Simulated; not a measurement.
# Bi4Cd4I4Se8Be, PBE: a self-consistent calculation at fixed positions

Program: an electronic-structure code (development build), plane waves with its own PAW datasets. The cell is a crystal's, with a point defect. It was generated, and needn't be a real material.

## Input

Lengths are in Å, energies in eV and positions fractional. Keys for the starting density, mixing and convergence are left out.

```yaml
crystal:
  lattice:
    - [0.007011, 8.514666, 0.134914]
    - [6.719166, -2.122956, -0.033063]
    - [0.153069, -0.163874, -10.246811]
  atoms:
    - { symbol: Bi, position: [0.173004, 0.605137, 0.324698] }
    - { symbol: Bi, position: [0.627524, 0.585478, 0.311641] }
    - { symbol: Bi, position: [0.377259, 0.407466, 0.708483] }
    - { symbol: Bi, position: [0.866256, 0.398813, 0.688495] }
    - { symbol: Cd, position: [0.967787, 0.966887, 0.510516] }
    - { symbol: Cd, position: [0.496952, 0.995354, 0.476643] }
    - { symbol: Cd, position: [0.003015, 0.032737, 0.020399] }
    - { symbol: Cd, position: [0.479206, 0.965644, 0.983731] }
    - { symbol: I, position: [0.17497, 0.707878, 0.936876] }
    - { symbol: I, position: [0.686905, 0.717464, 0.93949] }
    - { symbol: I, position: [0.292963, 0.264104, 0.081024] }
    - { symbol: I, position: [0.814596, 0.276306, 0.069633] }
    - { symbol: Se, position: [0.455147, 0.828549, 0.278835] }
    - { symbol: Se, position: [0.96657, 0.854479, 0.245078] }
    - { symbol: Se, position: [0.058895, 0.175237, 0.727945] }
    - { symbol: Se, position: [0.50836, 0.153206, 0.741539] }
    - { symbol: Se, position: [0.164224, 0.710268, 0.550483] }
    - { symbol: Se, position: [0.637471, 0.692771, 0.567049] }
    - { symbol: Se, position: [0.292405, 0.289224, 0.416099] }
    - { symbol: Se, position: [0.831198, 0.282502, 0.444316] }
    - { symbol: Be, position: [0.535252, 0.182812, 0.252183] }
kpoints:
  mp_grid: { grid: [3, 3, 2], shift: [0.5, 0.0, 0.5] }
magnetization:
  spin_polarized: false
scf:
  occupations: { method: fermi_dirac }
  lower_state_search: "off"
hamiltonian:
  pseudopotentials: { kind: paw }
  xc: pbe
basis:
  ecutwfc: 420
```

## Result

- Free energy: -156503.1950 eV per cell, -7452.5331 eV per atom (its zero depends on the PAW datasets)
- Energy extrapolated to zero smearing: -156503.1107 eV per cell
- Valence electrons: 338
- k-points at the start of the run: 9
- Spin: not polarised

Electrons near each atom are the smooth valence density's integral over a sphere (radii in Å: Bi 1.40, Cd 1.40, I 1.40, Se 1.40, Be 1.31). The spheres may overlap, only waves up to 11 Å⁻¹ are summed, and the values aren't ionic charges.

| Atom | Electrons |
|---|---|
| Bi 1 | 12.92 |
| Bi 2 | 12.78 |
| Bi 3 | 12.82 |
| Bi 4 | 12.76 |
| Cd 5 | 18.61 |
| Cd 6 | 18.78 |
| Cd 7 | 18.80 |
| Cd 8 | 18.64 |
| I 9 | 15.12 |
| I 10 | 15.10 |
| I 11 | 15.15 |
| I 12 | 15.10 |
| Se 13 | 15.42 |
| Se 14 | 15.00 |
| Se 15 | 15.08 |
| Se 16 | 15.14 |
| Se 17 | 15.09 |
| Se 18 | 14.99 |
| Se 19 | 14.90 |
| Se 20 | 14.97 |
| Be 21 | 1.45 |

Long-wave Fourier components of the smooth valence density, as its integral over the cell times exp(-iG·r), in electrons:

| h k l | d, Å | Re | Im |
|---|---|---|---|
| 0 0 1 | 10.243 | -23.7 | -7.05 |
| 1 0 0 | 8.119 | -1.77 | -9.39 |
| 0 1 0 | 6.720 | 34.7 | 1.15 |
| 1 0 -1 | 6.444 | 5.46 | -0.93 |
| 1 0 1 | 6.284 | 0.42 | -2.50 |
| 1 -1 0 | 6.164 | 3.21 | 10.1 |
| 0 1 1 | 5.658 | 41.6 | -9.47 |
| 0 1 -1 | 5.581 | -9.73 | 0.80 |
| 1 -1 -1 | 5.361 | -0.60 | -0.75 |
| 1 -1 1 | 5.206 | 7.68 | -4.29 |
| 0 0 2 | 5.122 | 52.1 | 3.70 |
| 1 1 0 | 4.550 | 1.20 | -10.9 |
| 1 0 -2 | 4.383 | 1.98 | 28.1 |
| 1 0 2 | 4.282 | 18.0 | -13.0 |

This state isn't known to be the ground state.
